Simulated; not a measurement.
# Bi2Se5SY2Re2, a composed functional: a self-consistent calculation at fixed positions

Program: an electronic-structure code (development build), plane waves with its own PAW datasets. The cell is a crystal's, with a point defect. It was generated, and needn't be a real material.

## Input

Lengths are in Å, energies in eV and positions fractional. Keys for the starting density, mixing and convergence are left out.

```yaml
crystal:
  lattice:
    - [3.841535, -0.017937, -0.02361]
    - [1.955018, -7.353238, -0.032334]
    - [0.06231, -0.028373, -10.013232]
  atoms:
    - { symbol: Bi, position: [0.752008, 0.523401, 0.740473] }
    - { symbol: Bi, position: [0.250321, 0.469364, 0.252163] }
    - { symbol: Se, position: [0.397873, 0.224221, 0.951731] }
    - { symbol: S, position: [0.597664, 0.759556, 0.436137] }
    - { symbol: Se, position: [0.615077, 0.767517, 0.060214] }
    - { symbol: Se, position: [0.381964, 0.234111, 0.551268] }
    - { symbol: "Y", position: [0.972315, 0.006237, 0.993238] }
    - { symbol: "Y", position: [0.996957, 0.004614, 0.495464] }
    - { symbol: Se, position: [0.036051, 0.886768, 0.748438] }
    - { symbol: Se, position: [0.941188, 0.116609, 0.255048] }
    - { symbol: Re, position: [0.466188, 0.097857, 0.746577] }
    - { symbol: Re, position: [0.554353, 0.916988, 0.251894] }
kpoints:
  mp_grid: { grid: [5, 3, 2], shift: [0.0, 0.5, 0.0] }
magnetization:
  spin_polarized: false
scf:
  occupations: { method: fermi_dirac, width: 0.015 }
  lower_state_search: "off"
hamiltonian:
  pseudopotentials: { kind: paw }
  xc: { exchange: r2scan, correlation: pbesol }
basis:
  ecutwfc: 500
```

## Result

- Free energy: -82702.2698 eV per cell, -6891.8558 eV per atom (its zero depends on the PAW datasets)
- Energy extrapolated to zero smearing: -82702.2666 eV per cell
- Valence electrons: 168
- k-points at the start of the run: 16
- Spin: not polarised

Electrons near each atom are the smooth valence density's integral over a sphere (radii in Å: Bi 1.40, Se 1.40, S 1.32, Y 1.40, Re 1.40). The spheres may overlap, only waves up to 11 Å⁻¹ are summed, and the values aren't ionic charges.

| Atom | Electrons |
|---|---|
| Bi 1 | 12.60 |
| Bi 2 | 12.57 |
| Se 3 | 15.58 |
| S 4 | 5.62 |
| Se 5 | 15.50 |
| Se 6 | 15.60 |
| Y 7 | 9.35 |
| Y 8 | 9.26 |
| Se 9 | 15.48 |
| Se 10 | 15.55 |
| Re 11 | 14.15 |
| Re 12 | 14.18 |

Long-wave Fourier components of the smooth valence density, as its integral over the cell times exp(-iG·r), in electrons:

| h k l | d, Å | Re | Im |
|---|---|---|---|
| 0 0 1 | 10.012 | 7.10 | 1.76 |
| 0 1 0 | 7.344 | 43.6 | -12.0 |
| 0 1 1 | 5.938 | 8.61 | 8.93 |
| 0 1 -1 | 5.906 | -4.31 | 8.81 |
| 0 0 2 | 5.006 | -22.4 | -6.13 |
| 0 1 2 | 4.147 | 7.15 | -5.80 |
| 0 1 -2 | 4.126 | -5.15 | -9.48 |
| 1 1 0 | 3.725 | -16.3 | 9.97 |
| 1 0 0 | 3.708 | -13.7 | -1.24 |
| 0 2 0 | 3.672 | 3.38 | -4.20 |
| 1 1 1 | 3.506 | -12.7 | -4.28 |
| 1 0 1 | 3.489 | -4.37 | 5.94 |
| 1 1 -1 | 3.476 | 0.36 | -2.43 |
| 1 0 -1 | 3.465 | -9.34 | 7.76 |

This state isn't known to be the ground state.
